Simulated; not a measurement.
# UN2, r2SCAN: a self-consistent calculation at fixed positions

Program: an electronic-structure code (development build), plane waves with its own PAW datasets. The cell is a known structure type with other elements put in, at an estimated volume. It was generated, and needn't be a real material.

## Input

Lengths are in Å, energies in eV and positions fractional. Keys for the starting density, mixing and convergence are left out.

```yaml
crystal:
  lattice:
    - [0.0, 2.740071, 2.740071]
    - [2.740071, 0.0, 2.740071]
    - [2.740071, 2.740071, 0.0]
  atoms:
    - { symbol: U, position: [0.0, 0.0, 0.0] }
    - { symbol: "N", position: [0.25, 0.25, 0.25] }
    - { symbol: "N", position: [0.75, 0.75, 0.75] }
kpoints:
  mp_grid: { grid: [6, 6, 6], shift: [0.0, 0.0, 0.0] }
magnetization:
  spin_polarized: false
scf:
  occupations: { method: fermi_dirac }
  lower_state_search: standard
hamiltonian:
  pseudopotentials: { kind: paw }
  xc: r2scan
basis:
  ecutwfc: 500
```

## Result

- Free energy: -14872.9672 eV per cell, -4957.6557 eV per atom (its zero depends on the PAW datasets)
- Energy extrapolated to zero smearing: -14872.9646 eV per cell
- Valence electrons: 24
- k-points at the start of the run: 16
- Spin: not polarised

Electrons near each atom are the smooth valence density's integral over a sphere (radii in Å: U 1.40, N 1.02). The spheres may overlap, only waves up to 11 Å⁻¹ are summed, and the values aren't ionic charges.

| Atom | Electrons |
|---|---|
| U 1 | 10.91 |
| N 2 | 4.86 |
| N 3 | 4.86 |

Long-wave Fourier components of the smooth valence density, as the integral over the cell of the density times exp(-iG·r), in electrons:

| h k l | d, Å | Re | Im |
|---|---|---|---|
| 0 1 0 | 3.164 | 5.84 | 0.00 |
| 1 0 0 | 3.164 | 5.84 | 0.00 |
| 1 1 1 | 3.164 | 5.84 | 0.00 |
| 0 0 1 | 3.164 | 5.84 | 0.00 |
| 0 1 1 | 2.740 | -1.89 | 0.00 |
| 1 0 1 | 2.740 | -1.89 | 0.00 |
| 1 1 0 | 2.740 | -1.89 | 0.00 |
| 1 -1 0 | 1.938 | 5.55 | 0.00 |
| 1 2 1 | 1.938 | 5.55 | 0.00 |
| 2 1 1 | 1.938 | 5.55 | 0.00 |
| 0 1 -1 | 1.938 | 5.55 | 0.00 |
| 1 0 -1 | 1.938 | 5.55 | 0.00 |
| 1 1 2 | 1.938 | 5.55 | 0.00 |
| 0 2 1 | 1.652 | 0.62 | 0.00 |

This state isn't known to be the ground state.
